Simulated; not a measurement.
# S, a composed functional: a self-consistent calculation at fixed positions

Program: an electronic-structure code (development build), plane waves with its own PAW datasets. The system is an isolated atom, molecule or cluster in a periodic box.

## Input

Lengths are in Å, energies in eV and positions fractional. Keys for the starting density, mixing and convergence are left out.

```yaml
crystal:
  lattice:
    - [9.973819, 0.0, 0.0]
    - [0.0, 11.132446, 0.0]
    - [0.0, 0.0, 8.766494]
  atoms:
    - { symbol: S, position: [0.805571, 0.144166, 0.390979] }
kpoints:
  mp_grid: { grid: [1, 1, 1], shift: [0.0, 0.0, 0.0] }
magnetization:
  spin_polarized: false
scf:
  occupations: { method: gaussian, width: 0.0406 }
  lower_state_search: "off"
hamiltonian:
  pseudopotentials: { kind: paw }
  xc: { exchange: r2scan, correlation: pbesol }
basis:
  ecutwfc: 500
```

## Result

- Free energy: -903.9056 eV per cell, -903.9056 eV per atom (its zero depends on the PAW datasets)
- Energy extrapolated to zero smearing: -903.8743 eV per cell
- Valence electrons: 6
- k-points at the start of the run: 1
- Spin: not polarised

Electrons near each atom are the smooth valence density's integral over a sphere (radii in Å: S 1.32). The spheres may overlap, only waves up to 11 Å⁻¹ are summed, and the values aren't ionic charges.

| Atom | Electrons |
|---|---|
| S 1 | 4.71 |

Long-wave Fourier components of the smooth valence density, as its integral over the cell times exp(-iG·r), in electrons:

| h k l | d, Å | Re | Im |
|---|---|---|---|
| 0 1 0 | 11.132 | 3.46 | -4.42 |
| 1 0 0 | 9.974 | 1.89 | 5.19 |
| 0 0 1 | 8.767 | -4.18 | -3.41 |
| 1 1 0 | 7.428 | 4.92 | 1.61 |
| 1 -1 0 | 7.428 | -2.73 | 4.39 |
| 0 1 1 | 6.887 | -4.93 | 1.11 |
| 0 1 -1 | 6.887 | 0.10 | 5.05 |
| 1 0 1 | 6.585 | 1.64 | -4.69 |
| 1 0 -1 | 6.585 | -4.27 | -2.54 |
| 1 1 1 | 5.667 | -2.51 | -3.92 |
| 1 1 -1 | 5.667 | -4.34 | 1.68 |
| 1 -1 1 | 5.667 | 4.41 | -1.51 |
| 1 -1 -1 | 5.667 | -0.60 | -4.62 |
| 0 2 0 | 5.566 | -1.10 | -4.48 |

This state isn't known to be the ground state.
